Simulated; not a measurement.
# O2NaFe, a composed functional: a self-consistent calculation at fixed positions

Program: an electronic-structure code (development build), plane waves with its own PAW datasets. The cell is a known structure type with other elements put in, at an estimated volume. It was generated, and needn't be a real material.

## Input

Lengths are in Å, energies in eV and positions fractional. Keys for the starting density, mixing and convergence are left out.

```yaml
crystal:
  lattice:
    - [2.68878474, 0.0, 0.0]
    - [1.34403957, 5.13307296, 0.0]
    - [1.34294363, -0.03284672, 3.10839329]
  atoms:
    - { symbol: O, position: [0.425, 0.23, 0.92] }
    - { symbol: O, position: [0.575, 0.77, 0.08] }
    - { symbol: Na, position: [0.0, 0.5, 0.5] }
    - { symbol: Fe, position: [0.0, 0.0, 0.0], spin: 4.0 }
kpoints:
  mp_grid: { grid: [7, 4, 6], shift: [0, 0, 0] }
magnetization:
  spin_polarized: true
scf:
  occupations: { method: fermi_dirac }
hamiltonian:
  pseudopotentials: { kind: paw }
  xc: { exchange: pbe, correlation: pbe, exx: { coeff: 0.312 } }
basis:
  ecutwfc: 420
```

## Result

- Free energy: -7101.5959 eV per cell, -1775.3990 eV per atom (its zero depends on the PAW datasets)
- Energy extrapolated to zero smearing: -7101.5959 eV per cell
- Valence electrons: 37
- k-points at the start of the run: 86
- Spin: collinear
- Total spin moment of the cell: about 3.0 μB

Electrons near each atom are the smooth valence density's integral over a sphere (radii in Å: O 0.95, Na 1.40, Fe 1.40). The spheres may overlap, only waves up to 11 Å⁻¹ are summed, and the values aren't ionic charges. The spin moments are the program's own, from other spheres that don't overlap.

| Atom | Electrons | Spin moment, μB |
|---|---|---|
| O 1 | 5.83 | 0.07 |
| O 2 | 5.83 | 0.07 |
| Na 3 | 8.59 | 0.00 |
| Fe 4 | 17.06 | 2.53 |

Long-wave Fourier components of the smooth valence density, as the integral over the cell of the density times exp(-iG·r), in electrons:

| h k l | d, Å | Re | Im |
|---|---|---|---|
| 0 1 0 | 5.133 | 7.33 | 0.00 |
| 0 0 1 | 3.108 | 12.7 | 0.00 |
| 0 1 -1 | 2.671 | 13.7 | 0.00 |
| 0 1 1 | 2.647 | 21.5 | 0.00 |
| 0 2 0 | 2.566 | 8.65 | 0.00 |
| 1 1 0 | 2.402 | -0.53 | 0.00 |
| 1 0 1 | 2.401 | -0.53 | 0.00 |
| 1 0 0 | 2.398 | 9.01 | 0.00 |
| 1 1 1 | 2.397 | 9.01 | 0.00 |
| 1 2 0 | 2.006 | 18.5 | 0.00 |
| 1 -1 1 | 2.005 | 18.5 | 0.00 |
| 1 -1 0 | 1.998 | 5.13 | 0.00 |
| 1 2 1 | 1.997 | 5.13 | 0.00 |
| 0 2 -1 | 1.989 | -2.78 | 0.00 |

This state isn't known to be the ground state. A hybrid can settle in a wrong state on a partly filled d or f shell, so these values are doubtful.
